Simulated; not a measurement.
# K3AlF6, PBEsol: a self-consistent calculation at fixed positions

Program: an electronic-structure code (development build), plane waves with its own PAW datasets. The cell is a known structure type with other elements put in, then strained and with its atoms displaced. It was generated, and needn't be a real material.

## Input

Lengths are in Å, energies in eV and positions fractional. Keys for the starting density, mixing and convergence are left out.

```yaml
crystal:
  lattice:
    - [0.048916, 4.31761, 4.360812]
    - [4.660392, -0.032712, 4.44244]
    - [4.58144, 4.320286, 0.04624]
  atoms:
    - { symbol: K, position: [0.000746, 0.000108, 0.006701] }
    - { symbol: K, position: [0.246322, 0.249429, 0.254099] }
    - { symbol: K, position: [0.740614, 0.753995, 0.758397] }
    - { symbol: Al, position: [0.492186, 0.510202, 0.496296] }
    - { symbol: F, position: [0.292884, 0.282035, 0.708199] }
    - { symbol: F, position: [0.700576, 0.714309, 0.292108] }
    - { symbol: F, position: [0.72234, 0.28211, 0.291475] }
    - { symbol: F, position: [0.305206, 0.719021, 0.70576] }
    - { symbol: F, position: [0.281078, 0.716393, 0.27996] }
    - { symbol: F, position: [0.705758, 0.276436, 0.726402] }
kpoints:
  mp_grid: { grid: [4, 4, 4], shift: [0.5, 0.0, 0.5] }
magnetization:
  spin_polarized: false
scf:
  occupations: { method: fermi_dirac, width: 0.0178 }
  lower_state_search: "off"
hamiltonian:
  pseudopotentials: { kind: paw }
  xc: pbesol
basis:
  ecutwfc: 420
```

## Result

- Free energy: -9889.5710 eV per cell, -988.9571 eV per atom (its zero depends on the PAW datasets)
- Energy extrapolated to zero smearing: -9889.5710 eV per cell
- Valence electrons: 72
- k-points at the start of the run: 32
- Spin: not polarised

Electrons near each atom are the smooth valence density's integral over a sphere (radii in Å: K 1.40, Al 1.40, F 0.96). The spheres may overlap, only waves up to 11 Å⁻¹ are summed, and the values aren't ionic charges.

| Atom | Electrons |
|---|---|
| K 1 | 7.92 |
| K 2 | 7.78 |
| K 3 | 7.78 |
| Al 4 | 3.60 |
| F 5 | 6.72 |
| F 6 | 6.74 |
| F 7 | 6.69 |
| F 8 | 6.70 |
| F 9 | 6.73 |
| F 10 | 6.71 |

Long-wave Fourier components of the smooth valence density, as the integral over the cell of the density times exp(-iG·r), in electrons:

| h k l | d, Å | Re | Im |
|---|---|---|---|
| 0 1 0 | 5.191 | -2.02 | -0.04 |
| 1 1 1 | 5.139 | -3.17 | -0.33 |
| 0 0 1 | 5.073 | -3.33 | -0.30 |
| 1 0 0 | 5.067 | -4.85 | 0.01 |
| 0 1 1 | 4.595 | 8.89 | 0.45 |
| 1 1 0 | 4.377 | 8.93 | -1.15 |
| 1 0 1 | 4.335 | 8.38 | -1.25 |
| 1 2 1 | 3.215 | 7.16 | 0.72 |
| 1 -1 0 | 3.164 | 7.11 | 1.34 |
| 1 1 2 | 3.143 | 6.95 | -0.14 |
| 1 0 -1 | 3.125 | 8.03 | 2.47 |
| 0 1 -1 | 3.092 | 6.67 | -0.24 |
| 2 1 1 | 3.068 | 7.20 | -3.16 |
| 0 2 1 | 2.772 | 6.70 | -0.22 |

This state isn't known to be the ground state.
